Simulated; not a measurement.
# Ta2, a composed functional: a self-consistent calculation at fixed positions

Program: an electronic-structure code (development build), plane waves with its own PAW datasets. The system is an isolated atom, molecule or cluster in a periodic box.

## Input

Lengths are in Å, energies in eV and positions fractional. Keys for the starting density, mixing and convergence are left out.

```yaml
crystal:
  lattice:
    - [11.19076, 0.0, 0.0]
    - [0.0, 12.364226, 0.0]
    - [0.0, 0.0, 10.554084]
  atoms:
    - { symbol: Ta, position: [0.513732, 0.483475, 0.68494] }
    - { symbol: Ta, position: [0.688061, 0.70425, 0.756638] }
kpoints:
  mp_grid: { grid: [1, 1, 1], shift: [0.0, 0.0, 0.0] }
magnetization:
  spin_polarized: false
scf:
  occupations: { method: fermi_dirac }
  lower_state_search: "off"
hamiltonian:
  pseudopotentials: { kind: paw }
  xc: { exchange: slater, correlation: none }
basis:
  ecutwfc: 420
```

## Result

- Free energy: -18938.4216 eV per cell, -9469.2108 eV per atom (its zero depends on the PAW datasets)
- Energy extrapolated to zero smearing: -18938.0709 eV per cell
- Valence electrons: 26
- k-points at the start of the run: 1
- Spin: not polarised

Electrons near each atom are the smooth valence density's integral over a sphere (radii in Å: Ta 1.40). The spheres may overlap, only waves up to 11 Å⁻¹ are summed, and the values aren't ionic charges.

| Atom | Electrons |
|---|---|
| Ta 1 | 10.61 |
| Ta 2 | 10.61 |

Long-wave Fourier components of the smooth valence density, as its integral over the cell times exp(-iG·r), in electrons:

| h k l | d, Å | Re | Im |
|---|---|---|---|
| 0 1 0 | 12.364 | -15.8 | 10.6 |
| 1 0 0 | 11.191 | -16.8 | 12.3 |
| 0 0 1 | 10.554 | -4.30 | 23.2 |
| 1 1 0 | 8.297 | 2.62 | -7.25 |
| 1 -1 0 | 8.297 | 22.9 | -1.01 |
| 0 1 1 | 8.027 | -5.56 | -12.9 |
| 0 1 -1 | 8.027 | 14.3 | 14.7 |
| 1 0 1 | 7.678 | -7.12 | -14.7 |
| 1 0 -1 | 7.678 | 15.7 | 14.7 |
| 1 1 1 | 6.523 | 2.17 | 1.27 |
| 1 1 -1 | 6.523 | -11.4 | -1.88 |
| 1 -1 1 | 6.523 | -3.00 | 21.4 |
| 1 -1 -1 | 6.523 | -4.56 | -19.7 |
| 0 2 0 | 6.182 | 1.57 | -3.80 |

This state isn't known to be the ground state.
